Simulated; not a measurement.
# Si12N16, r2SCAN: a self-consistent calculation at fixed positions

Program: an electronic-structure code (development build), plane waves with its own PAW datasets. The cell is a slab in vacuum. It was generated, and needn't be a real material.

## Input

Lengths are in Å, energies in eV and positions fractional. Keys for the starting density, mixing and convergence are left out.

```yaml
crystal:
  lattice:
    - [8.284631, 0.0, 0.0]
    - [3.60791, 6.839807, 0.0]
    - [0.0, 0.0, 22.21932039]
  atoms:
    - { symbol: Si, position: [0.304305, 0.826709, 0.45047277] }
    - { symbol: Si, position: [0.149098, 0.898142, 0.57282766] }
    - { symbol: Si, position: [0.034576, 0.666236, 0.4849632] }
    - { symbol: Si, position: [0.868046, 0.741324, 0.60662509] }
    - { symbol: Si, position: [0.607381, 0.909288, 0.49688113] }
    - { symbol: Si, position: [0.441016, 0.990656, 0.61745005] }
    - { symbol: Si, position: [0.548443, 0.254057, 0.41397606] }
    - { symbol: Si, position: [0.38895, 0.333931, 0.53461841] }
    - { symbol: Si, position: [0.822342, 0.399959, 0.38298486] }
    - { symbol: Si, position: [0.657448, 0.490152, 0.50220556] }
    - { symbol: Si, position: [0.077466, 0.251077, 0.49240157] }
    - { symbol: Si, position: [0.918272, 0.338394, 0.61406132] }
    - { symbol: "N", position: [0.215257, 0.07942, 0.44043992] }
    - { symbol: "N", position: [0.053711, 0.152633, 0.56191786] }
    - { symbol: "N", position: [0.325221, 0.705375, 0.38339553] }
    - { symbol: "N", position: [0.162695, 0.785913, 0.50376981] }
    - { symbol: "N", position: [0.993012, 0.686674, 0.40826663] }
    - { symbol: "N", position: [0.825022, 0.770913, 0.5303563] }
    - { symbol: "N", position: [0.645837, 0.000611, 0.42711744] }
    - { symbol: "N", position: [0.465758, 0.085293, 0.55062021] }
    - { symbol: "N", position: [0.52654, 0.36708, 0.4842538] }
    - { symbol: "N", position: [0.361838, 0.447421, 0.60610819] }
    - { symbol: "N", position: [0.863001, 0.380667, 0.46164352] }
    - { symbol: "N", position: [0.695902, 0.470091, 0.57940406] }
    - { symbol: "N", position: [0.517353, 0.740788, 0.48332979] }
    - { symbol: "N", position: [0.361631, 0.825785, 0.60479776] }
    - { symbol: "N", position: [0.329904, 0.334138, 0.38254995] }
    - { symbol: "N", position: [0.167349, 0.416531, 0.50341404] }
kpoints:
  mp_grid: { grid: [3, 3, 1], shift: [0.0, 0.0, 0.0] }
magnetization:
  spin_polarized: false
scf:
  occupations: { method: fermi_dirac, width: 0.0272 }
  lower_state_search: "off"
hamiltonian:
  pseudopotentials: { kind: paw }
  xc: r2scan
efield:
  axis: 3
  dipole_correction: true
  amplitude: 0.173
basis:
  ecutwfc: 500
```

## Result

- Free energy: -13815.1948 eV per cell, -493.3998 eV per atom (its zero depends on the PAW datasets)
- Energy extrapolated to zero smearing: -13815.1746 eV per cell
- Valence electrons: 128
- k-points at the start of the run: 5
- Spin: not polarised

Electrons near each atom are the smooth valence density's integral over a sphere (radii in Å: Si 1.40, N 1.02). The spheres may overlap, only waves up to 11 Å⁻¹ are summed, and the values aren't ionic charges.

| Atom | Electrons |
|---|---|
| Si 1 | 5.46 |
| Si 2 | 4.71 |
| Si 3 | 5.26 |
| Si 4 | 3.36 |
| Si 5 | 5.05 |
| Si 6 | 4.18 |
| Si 7 | 4.67 |
| Si 8 | 5.45 |
| Si 9 | 3.11 |
| Si 10 | 5.28 |
| Si 11 | 5.46 |
| Si 12 | 3.83 |
| N 13 | 4.99 |
| N 14 | 5.25 |
| N 15 | 4.49 |
| N 16 | 5.27 |
| N 17 | 4.49 |
| N 18 | 5.24 |
| N 19 | 4.88 |
| N 20 | 5.31 |
| N 21 | 5.31 |
| N 22 | 4.48 |
| N 23 | 5.30 |
| N 24 | 4.91 |
| N 25 | 5.25 |
| N 26 | 4.97 |
| N 27 | 4.42 |
| N 28 | 5.24 |

Long-wave Fourier components of the smooth valence density, as its integral over the cell times exp(-iG·r), in electrons:

| h k l | d, Å | Re | Im |
|---|---|---|---|
| 0 0 1 | 22.219 | -113 | 1.15 |
| 0 0 2 | 11.110 | 76.2 | -1.57 |
| 0 0 3 | 7.406 | -33.9 | 1.11 |
| 1 0 0 | 7.328 | -8.60 | -12.3 |
| 1 0 1 | 6.959 | 6.01 | 9.62 |
| 1 0 -1 | 6.959 | 7.88 | 10.5 |
| 0 1 0 | 6.840 | -7.05 | 1.91 |
| 1 1 0 | 6.839 | -3.85 | -4.73 |
| 0 1 1 | 6.537 | 4.80 | 0.54 |
| 0 1 -1 | 6.537 | 6.54 | -3.87 |
| 1 1 1 | 6.536 | 10.0 | 3.83 |
| 1 1 -1 | 6.536 | -2.22 | 4.92 |
| 1 0 2 | 6.117 | -1.76 | -3.65 |
| 1 0 -2 | 6.117 | -3.94 | -5.17 |

This state isn't known to be the ground state.
